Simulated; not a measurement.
# I2Mo2, PBE0 with spin-orbit coupling: a self-consistent calculation at fixed positions

Program: an electronic-structure code (development build), plane waves with its own PAW datasets. The cell is a known structure type with other elements put in, then strained and with its atoms displaced. It was generated, and needn't be a real material.

## Input

Lengths are in Å, energies in eV and positions fractional. Keys for the starting density, mixing and convergence are left out.

```yaml
crystal:
  lattice:
    - [4.329658, 0.006584, 0.015328]
    - [-2.159128, 3.729849, 0.00958]
    - [0.021366, 0.027756, 6.041338]
  atoms:
    - { symbol: I, position: [0.345842, 0.638025, 0.324752] }
    - { symbol: I, position: [0.654083, 0.274742, 0.733044] }
    - { symbol: Mo, position: [0.035283, 0.994907, 0.996746] }
    - { symbol: Mo, position: [0.00138, 0.045786, 0.46913] }
kpoints:
  mp_grid: { grid: [3, 3, 2], shift: [0, 0, 0] }
magnetization:
  noncollinear: true
  spin_orbit: true
scf:
  occupations: { method: fermi_dirac }
hamiltonian:
  pseudopotentials: { kind: paw_fr }
  xc: pbe0
basis:
  ecutwfc: 420
```

## Result

The hybrid ran on the mesh above. Its free energy and density were then corrected to a 5×5×3 mesh, by adding the change that a PBE run showed between the two meshes.

- Free energy: -24935.7241 eV per cell, -6233.9310 eV per atom (its zero depends on the PAW datasets)
- Valence electrons: 62
- k-points at the start of the run: 10
- Spin: spinor wavefunctions, with every site's spin moment under 0.01 μB

Electrons near each atom are the smooth valence density's integral over a sphere (radii in Å: I 1.40, Mo 1.40). The spheres may overlap, only waves up to 11 Å⁻¹ are summed, and the values aren't ionic charges.

| Atom | Electrons |
|---|---|
| I 1 | 15.35 |
| I 2 | 15.18 |
| Mo 3 | 12.35 |
| Mo 4 | 12.90 |

Long-wave Fourier components of the smooth valence density, as its integral over the cell times exp(-iG·r), in electrons:

| h k l | d, Å | Re | Im |
|---|---|---|---|
| 0 0 1 | 6.041 | -7.95 | -0.58 |
| 1 0 0 | 3.750 | 5.16 | -2.16 |
| 1 -1 0 | 3.740 | 6.36 | 3.59 |
| 0 1 0 | 3.733 | 8.90 | -5.13 |
| 1 0 1 | 3.202 | -13.2 | -0.81 |
| 0 1 1 | 3.189 | 20.7 | 3.16 |
| 1 -1 1 | 3.182 | 19.0 | -14.7 |
| 1 -1 -1 | 3.178 | -14.5 | -1.64 |
| 1 0 -1 | 3.171 | 19.5 | 3.35 |
| 0 1 -1 | 3.163 | -13.3 | -3.00 |
| 0 0 2 | 3.021 | -0.91 | 9.40 |
| 1 0 2 | 2.365 | 24.7 | -4.16 |
| 0 1 2 | 2.359 | 9.11 | 1.17 |
| 1 -1 2 | 2.352 | 9.38 | 2.83 |

A later search on this cell and these settings reached a lower state, so the state above isn't the ground state.
